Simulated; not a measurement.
# Be2Se2, PBE: a self-consistent calculation at fixed positions

Program: an electronic-structure code (development build), plane waves with its own PAW datasets. The cell is disordered. It was generated, and needn't be a real material.

## Input

Lengths are in Å, energies in eV and positions fractional. Keys for the starting density, mixing and convergence are left out.

```yaml
crystal:
  lattice:
    - [4.937185, -0.091706, -0.635318]
    - [-0.77768, 3.664419, 0.153428]
    - [-0.83759, 0.771674, 4.179085]
  atoms:
    - { symbol: Be, position: [0.675334, 0.151404, 0.610209] }
    - { symbol: Be, position: [0.448339, 0.32433, 0.995852] }
    - { symbol: Se, position: [0.992131, 0.650601, 0.950589] }
    - { symbol: Se, position: [0.127904, 0.07809, 0.422812] }
kpoints:
  mp_grid: { grid: [4, 5, 5], shift: [0.0, 0.0, 0.5] }
magnetization:
  spin_polarized: false
scf:
  occupations: { method: fermi_dirac }
  lower_state_search: "off"
hamiltonian:
  pseudopotentials: { kind: paw }
  xc: pbe
basis:
  ecutwfc: 420
```

## Result

- Free energy: -11120.8053 eV per cell, -2780.2013 eV per atom (its zero depends on the PAW datasets)
- Energy extrapolated to zero smearing: -11120.7790 eV per cell
- Valence electrons: 36
- k-points at the start of the run: 51
- Spin: not polarised

Electrons near each atom are the smooth valence density's integral over a sphere (radii in Å: Be 1.31, Se 1.40). The spheres may overlap, only waves up to 11 Å⁻¹ are summed, and the values aren't ionic charges.

| Atom | Electrons |
|---|---|
| Be 1 | 1.45 |
| Be 2 | 1.33 |
| Se 3 | 15.00 |
| Se 4 | 14.97 |

Long-wave Fourier components of the smooth valence density, as its integral over the cell times exp(-iG·r), in electrons:

| h k l | d, Å | Re | Im |
|---|---|---|---|
| 1 0 0 | 4.658 | 21.0 | -8.28 |
| 0 0 1 | 4.027 | 0.98 | -1.46 |
| 0 1 0 | 3.579 | 3.64 | 2.79 |
| 1 0 -1 | 3.574 | 8.21 | 7.89 |
| 1 -1 0 | 3.089 | 4.27 | -13.0 |
| 1 -1 -1 | 3.018 | -15.3 | 0.81 |
| 0 1 1 | 2.981 | -19.6 | 6.52 |
| 1 0 1 | 2.700 | -0.44 | 6.51 |
| 1 1 0 | 2.639 | -3.36 | -1.24 |
| 0 1 -1 | 2.447 | -8.37 | 16.6 |
| 2 0 0 | 2.329 | 8.57 | -8.08 |
| 2 0 -1 | 2.312 | 13.2 | 6.05 |
| 2 -1 -1 | 2.240 | -6.25 | 2.93 |
| 1 1 -1 | 2.220 | -1.29 | 16.5 |

This state isn't known to be the ground state.
